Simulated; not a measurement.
# CdN3Br2Er3In, r2SCAN: a self-consistent calculation at fixed positions

Program: an electronic-structure code (development build), plane waves with its own PAW datasets. The cell is a stack of two films. It was generated, and needn't be a real material.

## Input

Lengths are in Å, energies in eV and positions fractional. Keys for the starting density, mixing and convergence are left out.

```yaml
crystal:
  lattice:
    - [5.554956, -0.020536, 0.10824]
    - [-0.016887, 4.477432, -0.047485]
    - [0.220295, -0.117524, 11.040288]
  atoms:
    - { symbol: Cd, position: [0.993091, 0.726037, 0.28881] }
    - { symbol: "N", position: [0.758658, 0.759403, 0.425433] }
    - { symbol: "N", position: [0.239785, 0.767989, 0.144233] }
    - { symbol: Br, position: [0.241021, 0.258777, 0.429606] }
    - { symbol: Br, position: [0.772712, 0.287352, 0.156399] }
    - { symbol: "N", position: [0.714098, 0.916639, 0.683382] }
    - { symbol: Er, position: [0.238165, 0.929253, 0.685755] }
    - { symbol: Er, position: [0.729854, 0.430567, 0.694867] }
    - { symbol: Er, position: [0.732813, 0.929682, 0.8865] }
    - { symbol: In, position: [0.235666, 0.439237, 0.893165] }
kpoints:
  mp_grid: { grid: [3, 4, 2], shift: [0.0, 0.0, 0.5] }
magnetization:
  spin_polarized: false
scf:
  occupations: { method: fermi_dirac }
  lower_state_search: standard
hamiltonian:
  pseudopotentials: { kind: paw }
  xc: r2scan
basis:
  ecutwfc: 500
```

## Result

- Free energy: -56905.1111 eV per cell, -5690.5111 eV per atom (its zero depends on the PAW datasets)
- Energy extrapolated to zero smearing: -56904.4099 eV per cell
- Valence electrons: 128
- k-points at the start of the run: 12
- Spin: not polarised

Electrons near each atom are the smooth valence density's integral over a sphere (radii in Å: Cd 1.40, N 1.02, Br 1.40, Er 1.40, In 1.40). The spheres may overlap, only waves up to 11 Å⁻¹ are summed, and the values aren't ionic charges.

| Atom | Electrons |
|---|---|
| Cd 1 | 18.99 |
| N 2 | 4.38 |
| N 3 | 4.30 |
| Br 4 | 5.98 |
| Br 5 | 6.00 |
| N 6 | 4.81 |
| Er 7 | 19.87 |
| Er 8 | 20.11 |
| Er 9 | 19.99 |
| In 10 | 11.36 |

Long-wave Fourier components of the smooth valence density, as its integral over the cell times exp(-iG·r), in electrons:

| h k l | d, Å | Re | Im |
|---|---|---|---|
| 0 0 1 | 11.032 | -0.12 | 32.0 |
| 1 0 0 | 5.552 | 15.8 | 13.2 |
| 0 0 2 | 5.516 | -38.1 | 6.81 |
| 1 0 1 | 5.039 | -12.7 | -14.5 |
| 1 0 -1 | 4.883 | 4.57 | 25.2 |
| 0 1 0 | 4.477 | 7.52 | 21.4 |
| 0 1 -1 | 4.179 | -7.49 | -12.4 |
| 0 1 1 | 4.118 | 12.9 | 8.56 |
| 1 0 2 | 3.992 | -18.6 | 1.71 |
| 1 0 -2 | 3.838 | -5.93 | -12.0 |
| 0 0 3 | 3.677 | 21.1 | 7.17 |
| 0 1 -2 | 3.512 | 9.53 | -15.2 |
| 1 -1 0 | 3.497 | -3.27 | -18.1 |
| 1 1 0 | 3.473 | -1.62 | 9.96 |

This state isn't known to be the ground state.
